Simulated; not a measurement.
# PbGeS4Li2, a composed functional: a self-consistent calculation at fixed positions

Program: an electronic-structure code (development build), plane waves with its own PAW datasets. The cell is a slab in vacuum. It was generated, and needn't be a real material.

## Input

Lengths are in Å, energies in eV and positions fractional. Keys for the starting density, mixing and convergence are left out.

```yaml
crystal:
  lattice:
    - [6.055483, 0.0, 0.0]
    - [-2.481355, 5.362846, 0.0]
    - [0.0, 0.0, 15.354244]
  atoms:
    - { symbol: Pb, position: [0.023035, 0.994855, 0.012269] }
    - { symbol: Ge, position: [0.692731, 0.222277, 0.174329] }
    - { symbol: S, position: [0.299637, 0.200185, 0.173163] }
    - { symbol: S, position: [0.882564, 0.42236, 0.052714] }
    - { symbol: S, position: [0.914354, 0.492506, 0.312374] }
    - { symbol: S, position: [0.669907, 0.856254, 0.214424] }
    - { symbol: Li, position: [0.369288, 0.584707, 0.126514] }
    - { symbol: Li, position: [0.042501, 0.893627, 0.281419] }
kpoints:
  mp_grid: { grid: [4, 4, 1], shift: [0.0, 0.0, 0.0] }
magnetization:
  spin_polarized: false
scf:
  occupations: { method: fermi_dirac }
  lower_state_search: "off"
hamiltonian:
  pseudopotentials: { kind: paw }
  xc: { exchange: rpbe, correlation: pbe }
basis:
  ecutwfc: 420
```

## Result

- Free energy: -20258.8722 eV per cell, -2532.3590 eV per atom (its zero depends on the PAW datasets)
- Energy extrapolated to zero smearing: -20258.8192 eV per cell
- Valence electrons: 58
- k-points at the start of the run: 10
- Spin: not polarised

Electrons near each atom are the smooth valence density's integral over a sphere (radii in Å: Pb 1.40, Ge 1.40, S 1.32, Li 1.40). The spheres may overlap, only waves up to 11 Å⁻¹ are summed, and the values aren't ionic charges.

| Atom | Electrons |
|---|---|
| Pb 1 | 11.77 |
| Ge 2 | 13.04 |
| S 3 | 5.30 |
| S 4 | 5.26 |
| S 5 | 5.11 |
| S 6 | 5.32 |
| Li 7 | 2.81 |
| Li 8 | 2.85 |

Long-wave Fourier components of the smooth valence density, as its integral over the cell times exp(-iG·r), in electrons:

| h k l | d, Å | Re | Im |
|---|---|---|---|
| 0 0 1 | 15.354 | 28.3 | -36.5 |
| 0 0 2 | 7.677 | -5.33 | -20.3 |
| 1 0 0 | 5.496 | 11.3 | 12.8 |
| 0 1 0 | 5.363 | 8.14 | -12.1 |
| 1 0 1 | 5.174 | 19.1 | 3.80 |
| 1 0 -1 | 5.174 | -3.40 | 2.95 |
| 0 0 3 | 5.118 | -2.35 | 1.63 |
| 0 1 1 | 5.063 | -0.15 | -9.03 |
| 0 1 -1 | 5.063 | 18.4 | -6.33 |
| 1 -1 0 | 5.039 | -2.31 | -5.44 |
| 1 -1 1 | 4.788 | 1.78 | 6.34 |
| 1 -1 -1 | 4.788 | 7.42 | -9.43 |
| 1 0 2 | 4.469 | 18.1 | -0.72 |
| 1 0 -2 | 4.469 | 7.24 | -13.9 |

This state isn't known to be the ground state.
